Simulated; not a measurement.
# HgBi2ClLi4, a composed functional: a self-consistent calculation at fixed positions

Program: an electronic-structure code (development build), plane waves with its own PAW datasets. The cell is a known structure type with other elements put in, at an estimated volume. It was generated, and needn't be a real material.

## Input

Lengths are in Å, energies in eV and positions fractional. Keys for the starting density, mixing and convergence are left out.

```yaml
crystal:
  lattice:
    - [4.024704, 0.0, 0.0]
    - [0.0, 4.024704, 0.0]
    - [0.0, 0.0, 9.286416]
  atoms:
    - { symbol: Hg, position: [0.0, 0.0, 0.0] }
    - { symbol: Bi, position: [0.5, 0.5, 0.7182] }
    - { symbol: Bi, position: [0.5, 0.5, 0.2818] }
    - { symbol: Cl, position: [0.0, 0.0, 0.5] }
    - { symbol: Li, position: [0.5, 0.0, 0.842] }
    - { symbol: Li, position: [0.0, 0.5, 0.842] }
    - { symbol: Li, position: [0.5, 0.0, 0.158] }
    - { symbol: Li, position: [0.0, 0.5, 0.158] }
kpoints:
  mp_grid: { grid: [3, 3, 1], shift: [0, 0, 0] }
magnetization:
  spin_polarized: false
scf:
  occupations: { method: fermi_dirac }
hamiltonian:
  pseudopotentials: { kind: paw }
  xc: { preset: r2scan0, exx: 0.367 }
basis:
  ecutwfc: 500
```

## Result

The hybrid ran on the mesh above. Its free energy and density were then corrected to a 5×5×2 mesh, by adding the change that an r2SCAN run showed between the two meshes.

- Free energy: -40537.9375 eV per cell, -5067.2422 eV per atom (its zero depends on the PAW datasets)
- Valence electrons: 69
- k-points at the start of the run: 3
- Spin: not polarised

Electrons near each atom are the smooth valence density's integral over a sphere (radii in Å: Hg 1.40, Bi 1.40, Cl 1.28, Li 1.40). The spheres may overlap, only waves up to 11 Å⁻¹ are summed, and the values aren't ionic charges.

| Atom | Electrons |
|---|---|
| Hg 1 | 18.79 |
| Bi 2 | 12.94 |
| Bi 3 | 12.94 |
| Cl 4 | 6.13 |
| Li 5 | 3.54 |
| Li 6 | 3.54 |
| Li 7 | 3.54 |
| Li 8 | 3.54 |

Long-wave Fourier components of the smooth valence density, as its integral over the cell times exp(-iG·r), in electrons:

| h k l | d, Å | Re | Im |
|---|---|---|---|
| 0 0 1 | 9.286 | 12.8 | 0.00 |
| 0 0 2 | 4.643 | -2.80 | 0.00 |
| 0 1 0 | 4.025 | -0.30 | 0.00 |
| 1 0 0 | 4.025 | -0.30 | 0.00 |
| 0 1 1 | 3.693 | 13.6 | 0.00 |
| 0 1 -1 | 3.693 | 13.6 | 0.00 |
| 1 0 1 | 3.693 | 13.6 | 0.00 |
| 1 0 -1 | 3.693 | 13.6 | 0.00 |
| 0 0 3 | 3.095 | 10.6 | 0.00 |
| 0 1 2 | 3.041 | 31.0 | 0.00 |
| 0 1 -2 | 3.041 | 31.0 | 0.00 |
| 1 0 2 | 3.041 | 31.0 | 0.00 |
| 1 0 -2 | 3.041 | 31.0 | 0.00 |
| 1 1 0 | 2.846 | 22.8 | 0.00 |

This state isn't known to be the ground state.
